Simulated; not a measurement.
# Y6FeSe2, r2SCAN: a self-consistent calculation at fixed positions

Program: an electronic-structure code (development build), plane waves with its own PAW datasets. The cell is a known structure type with other elements put in, at an estimated volume. It was generated, and needn't be a real material.

## Input

Lengths are in Å, energies in eV and positions fractional. Keys for the starting density, mixing and convergence are left out.

```yaml
crystal:
  lattice:
    - [8.22021, 0.0, 0.0]
    - [-4.110105, 7.118915, 0.0]
    - [0.0, 0.0, 4.224974]
  atoms:
    - { symbol: "Y", position: [0.236, 0.0, 0.0] }
    - { symbol: "Y", position: [0.764, 0.764, 0.0] }
    - { symbol: "Y", position: [0.0, 0.236, 0.0] }
    - { symbol: "Y", position: [0.597, 0.0, 0.5] }
    - { symbol: "Y", position: [0.403, 0.403, 0.5] }
    - { symbol: "Y", position: [0.0, 0.597, 0.5] }
    - { symbol: Fe, position: [0.0, 0.0, 0.5] }
    - { symbol: Se, position: [0.3333, 0.6667, 0.0] }
    - { symbol: Se, position: [0.6667, 0.3333, 0.0] }
kpoints:
  mp_grid: { grid: [3, 3, 4], shift: [0.0, 0.0, 0.5] }
magnetization:
  spin_polarized: false
scf:
  occupations: { method: fermi_dirac, width: 0.1061 }
  lower_state_search: "off"
hamiltonian:
  pseudopotentials: { kind: paw }
  xc: r2scan
basis:
  ecutwfc: 500
```

## Result

- Free energy: -38606.4004 eV per cell, -4289.6000 eV per atom (its zero depends on the PAW datasets)
- Energy extrapolated to zero smearing: -38606.2030 eV per cell
- Valence electrons: 114
- k-points at the start of the run: 8
- Spin: not polarised

Electrons near each atom are the smooth valence density's integral over a sphere (radii in Å: Y 1.40, Fe 1.40, Se 1.40). The spheres may overlap, only waves up to 11 Å⁻¹ are summed, and the values aren't ionic charges.

| Atom | Electrons |
|---|---|
| Y 1 | 8.89 |
| Y 2 | 8.89 |
| Y 3 | 8.89 |
| Y 4 | 8.74 |
| Y 5 | 8.74 |
| Y 6 | 8.74 |
| Fe 7 | 15.52 |
| Se 8 | 15.01 |
| Se 9 | 15.01 |

Long-wave Fourier components of the smooth valence density, as its integral over the cell times exp(-iG·r), in electrons:

| h k l | d, Å | Re | Im |
|---|---|---|---|
| 0 1 0 | 7.119 | 5.47 | 0.00 |
| 1 0 0 | 7.119 | 5.47 | 0.00 |
| 1 -1 0 | 7.119 | 5.45 | 0.00 |
| 0 0 1 | 4.225 | 12.6 | 0.00 |
| 1 1 0 | 4.110 | 24.1 | 1.85 |
| 1 -2 0 | 4.110 | 24.1 | 1.85 |
| 2 -1 0 | 4.110 | 24.1 | -1.85 |
| 0 1 1 | 3.633 | -13.3 | 0.00 |
| 0 1 -1 | 3.633 | -13.3 | 0.00 |
| 1 0 1 | 3.633 | -13.3 | 0.00 |
| 1 0 -1 | 3.633 | -13.3 | 0.00 |
| 1 -1 1 | 3.633 | -13.3 | 0.00 |
| 1 -1 -1 | 3.633 | -13.3 | 0.00 |
| 0 2 0 | 3.559 | 4.75 | 0.00 |

This state isn't known to be the ground state.
